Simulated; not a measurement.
# Sm2Pd2K2O6, PBE: a self-consistent calculation at fixed positions

Program: an electronic-structure code (development build), plane waves with its own PAW datasets. The cell is strained, with displaced atoms. It was generated, and needn't be a real material.

## Input

Lengths are in Å, energies in eV and positions fractional. Keys for the starting density, mixing and convergence are left out.

```yaml
crystal:
  lattice:
    - [0.003093, 3.974818, -0.066461]
    - [6.486222, -1.982251, 0.254804]
    - [1.602551, 0.121597, -7.033517]
  atoms:
    - { symbol: Sm, position: [0.64675, 0.314648, 0.913425] }
    - { symbol: Sm, position: [0.370459, 0.727757, 0.082084] }
    - { symbol: Pd, position: [0.014069, 0.99624, 0.214151] }
    - { symbol: Pd, position: [0.015573, 0.975711, 0.783674] }
    - { symbol: K, position: [0.376674, 0.743296, 0.551011] }
    - { symbol: K, position: [0.651331, 0.280712, 0.436456] }
    - { symbol: O, position: [0.814575, 0.643308, 0.890943] }
    - { symbol: O, position: [0.128206, 0.34406, 0.109214] }
    - { symbol: O, position: [0.504645, 0.001626, 0.827589] }
    - { symbol: O, position: [0.501474, 0.002966, 0.18594] }
    - { symbol: O, position: [0.136443, 0.310892, 0.724269] }
    - { symbol: O, position: [0.809494, 0.700352, 0.265807] }
kpoints:
  mp_grid: { grid: [5, 3, 3], shift: [0.5, 0.0, 0.5] }
magnetization:
  spin_polarized: false
scf:
  occupations: { method: fermi_dirac }
  lower_state_search: "off"
hamiltonian:
  pseudopotentials: { kind: paw }
  xc: pbe
basis:
  ecutwfc: 420
```

## Result

- Free energy: -36912.3579 eV per cell, -3076.0298 eV per atom (its zero depends on the PAW datasets)
- Energy extrapolated to zero smearing: -36911.6525 eV per cell
- Valence electrons: 122
- k-points at the start of the run: 23
- Spin: not polarised

Electrons near each atom are the smooth valence density's integral over a sphere (radii in Å: Sm 1.40, Pd 1.40, K 1.40, O 0.95). The spheres may overlap, only waves up to 11 Å⁻¹ are summed, and the values aren't ionic charges.

| Atom | Electrons |
|---|---|
| Sm 1 | 13.87 |
| Sm 2 | 13.98 |
| Pd 3 | 17.81 |
| Pd 4 | 17.53 |
| K 5 | 7.89 |
| K 6 | 7.87 |
| O 7 | 5.65 |
| O 8 | 5.57 |
| O 9 | 5.74 |
| O 10 | 5.79 |
| O 11 | 5.58 |
| O 12 | 5.69 |

Long-wave Fourier components of the smooth valence density, as its integral over the cell times exp(-iG·r), in electrons:

| h k l | d, Å | Re | Im |
|---|---|---|---|
| 0 0 1 | 7.081 | 28.9 | -0.44 |
| 0 1 0 | 6.375 | 23.8 | 3.59 |
| 0 1 1 | 5.257 | 12.4 | -0.90 |
| 0 1 -1 | 4.347 | -6.70 | 3.16 |
| 1 -1 0 | 3.799 | 6.26 | -3.80 |
| 1 0 0 | 3.787 | 6.18 | 0.97 |
| 0 0 2 | 3.541 | -18.7 | 0.52 |
| 1 0 1 | 3.470 | -0.65 | 1.39 |
| 1 -1 -1 | 3.382 | -4.29 | -1.80 |
| 0 1 2 | 3.378 | -17.3 | -3.48 |
| 1 -1 1 | 3.315 | 5.78 | -1.74 |
| 1 0 -1 | 3.224 | 1.87 | -0.46 |
| 0 2 0 | 3.187 | -2.39 | 10.0 |
| 0 2 1 | 3.137 | -2.66 | 3.95 |

This state isn't known to be the ground state.
